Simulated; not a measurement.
# B4COCl6, r2SCAN: a self-consistent calculation at fixed positions

Program: an electronic-structure code (development build), plane waves with its own PAW datasets. The cell is strained, with displaced atoms. It was generated, and needn't be a real material.

## Input

Lengths are in Å, energies in eV and positions fractional. Keys for the starting density, mixing and convergence are left out.

```yaml
crystal:
  lattice:
    - [5.653252, 3.24328, 2.568824]
    - [-5.66814, 3.272371, 2.564616]
    - [0.01775, -6.515577, 2.566627]
  atoms:
    - { symbol: B, position: [0.299523, 0.300664, 0.297658] }
    - { symbol: B, position: [0.323483, 0.324749, 0.073371] }
    - { symbol: B, position: [0.066525, 0.311167, 0.319145] }
    - { symbol: B, position: [0.321949, 0.071265, 0.321024] }
    - { symbol: C, position: [0.508796, 0.503812, 0.507146] }
    - { symbol: O, position: [0.65229, 0.649539, 0.65119] }
    - { symbol: Cl, position: [0.118866, 0.116135, 0.800181] }
    - { symbol: Cl, position: [0.796946, 0.116681, 0.120212] }
    - { symbol: Cl, position: [0.115092, 0.792985, 0.112237] }
    - { symbol: Cl, position: [0.532018, 0.534326, 0.079813] }
    - { symbol: Cl, position: [0.078667, 0.533212, 0.536351] }
    - { symbol: Cl, position: [0.538131, 0.081791, 0.539305] }
kpoints:
  mp_grid: { grid: [3, 3, 3], shift: [0.0, 0.0, 0.0] }
magnetization:
  spin_polarized: false
scf:
  occupations: { method: fermi_dirac }
  lower_state_search: "off"
hamiltonian:
  pseudopotentials: { kind: paw }
  xc: r2scan
basis:
  ecutwfc: 500
```

## Result

- Free energy: -7954.3173 eV per cell, -662.8598 eV per atom (its zero depends on the PAW datasets)
- Energy extrapolated to zero smearing: -7954.3173 eV per cell
- Valence electrons: 64
- k-points at the start of the run: 14
- Spin: not polarised

Electrons near each atom are the smooth valence density's integral over a sphere (radii in Å: B 1.15, C 1.06, O 0.95, Cl 1.28). The spheres may overlap, only waves up to 11 Å⁻¹ are summed, and the values aren't ionic charges.

| Atom | Electrons |
|---|---|
| B 1 | 3.68 |
| B 2 | 3.30 |
| B 3 | 3.21 |
| B 4 | 3.10 |
| C 5 | 5.05 |
| O 6 | 6.04 |
| Cl 7 | 6.31 |
| Cl 8 | 6.34 |
| Cl 9 | 6.28 |
| Cl 10 | 6.39 |
| Cl 11 | 6.33 |
| Cl 12 | 6.33 |

Long-wave Fourier components of the smooth valence density, as its integral over the cell times exp(-iG·r), in electrons:

| h k l | d, Å | Re | Im |
|---|---|---|---|
| 0 1 0 | 6.057 | -3.19 | -5.75 |
| 1 0 0 | 6.051 | -2.95 | -5.40 |
| 0 0 1 | 6.048 | -2.79 | -5.36 |
| 1 -1 0 | 5.661 | 8.97 | -0.08 |
| 0 1 -1 | 5.660 | 9.10 | 0.26 |
| 1 0 -1 | 5.635 | 8.87 | -0.46 |
| 1 -1 1 | 4.141 | 7.57 | 4.24 |
| 1 1 -1 | 4.126 | 7.03 | 4.79 |
| 1 -1 -1 | 4.125 | 6.72 | -4.23 |
| 1 0 1 | 3.585 | 1.48 | -0.83 |
| 1 1 0 | 3.582 | 1.45 | -0.10 |
| 0 1 1 | 3.581 | 1.21 | -0.09 |
| 0 2 -1 | 3.341 | -14.0 | 1.53 |
| 1 -2 0 | 3.341 | -14.2 | -1.62 |

This state isn't known to be the ground state.
